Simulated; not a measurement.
# Pd2O4H2, a composed functional: a self-consistent calculation at fixed positions

Program: an electronic-structure code (development build), plane waves with its own PAW datasets. The cell is disordered. It was generated, and needn't be a real material.

## Input

Lengths are in Å, energies in eV and positions fractional. Keys for the starting density, mixing and convergence are left out.

```yaml
crystal:
  lattice:
    - [3.929291, -0.293332, -0.574635]
    - [0.566177, 4.096848, 0.048332]
    - [0.892995, 0.326142, 4.026058]
  atoms:
    - { symbol: Pd, position: [0.085031, 0.323758, 0.087962] }
    - { symbol: Pd, position: [0.622436, 0.995994, 0.499311] }
    - { symbol: O, position: [0.261681, 0.795051, 0.197328] }
    - { symbol: O, position: [0.909909, 0.842533, 0.956506] }
    - { symbol: O, position: [0.595098, 0.139842, 0.980718] }
    - { symbol: O, position: [0.62217, 0.543626, 0.838527] }
    - { symbol: H, position: [0.14226, 0.691186, 0.703017] }
    - { symbol: H, position: [0.128591, 0.37959, 0.580931] }
kpoints:
  mp_grid: { grid: [5, 5, 5], shift: [0.0, 0.0, 0.0] }
magnetization:
  spin_polarized: false
scf:
  occupations: { method: gaussian, width: 0.0402 }
  lower_state_search: "off"
hamiltonian:
  pseudopotentials: { kind: paw }
  xc: { exchange: { pbe: 0.71, rpbe: 0.29 }, correlation: lyp }
basis:
  ecutwfc: 420
```

## Result

- Free energy: -16231.0090 eV per cell, -2028.8761 eV per atom (its zero depends on the PAW datasets)
- Energy extrapolated to zero smearing: -16231.0068 eV per cell
- Valence electrons: 62
- k-points at the start of the run: 63
- Spin: not polarised

Electrons near each atom are the smooth valence density's integral over a sphere (radii in Å: Pd 1.40, O 0.95, H 0.66). The spheres may overlap, only waves up to 11 Å⁻¹ are summed, and the values aren't ionic charges.

| Atom | Electrons |
|---|---|
| Pd 1 | 17.35 |
| Pd 2 | 17.24 |
| O 3 | 5.48 |
| O 4 | 5.53 |
| O 5 | 5.59 |
| O 6 | 5.49 |
| H 7 | 0.51 |
| H 8 | 0.56 |

Long-wave Fourier components of the smooth valence density, as its integral over the cell times exp(-iG·r), in electrons:

| h k l | d, Å | Re | Im |
|---|---|---|---|
| 0 1 0 | 4.101 | 9.35 | -5.46 |
| 0 0 1 | 4.100 | 11.0 | -4.90 |
| 1 0 0 | 3.967 | -0.98 | 5.32 |
| 0 1 1 | 3.083 | -16.0 | -8.37 |
| 1 0 1 | 2.941 | 4.42 | -14.0 |
| 1 1 0 | 2.930 | -12.4 | 5.21 |
| 1 -1 0 | 2.779 | -7.97 | 13.4 |
| 1 0 -1 | 2.769 | 22.9 | -1.21 |
| 0 1 -1 | 2.745 | -8.41 | -4.76 |
| 1 1 1 | 2.541 | -0.67 | -3.80 |
| 1 -1 -1 | 2.340 | 1.37 | -8.26 |
| 1 -1 1 | 2.263 | 12.8 | 3.00 |
| 1 1 -1 | 2.252 | 4.90 | -7.74 |
| 0 2 0 | 2.050 | 1.16 | 6.45 |

This state isn't known to be the ground state.
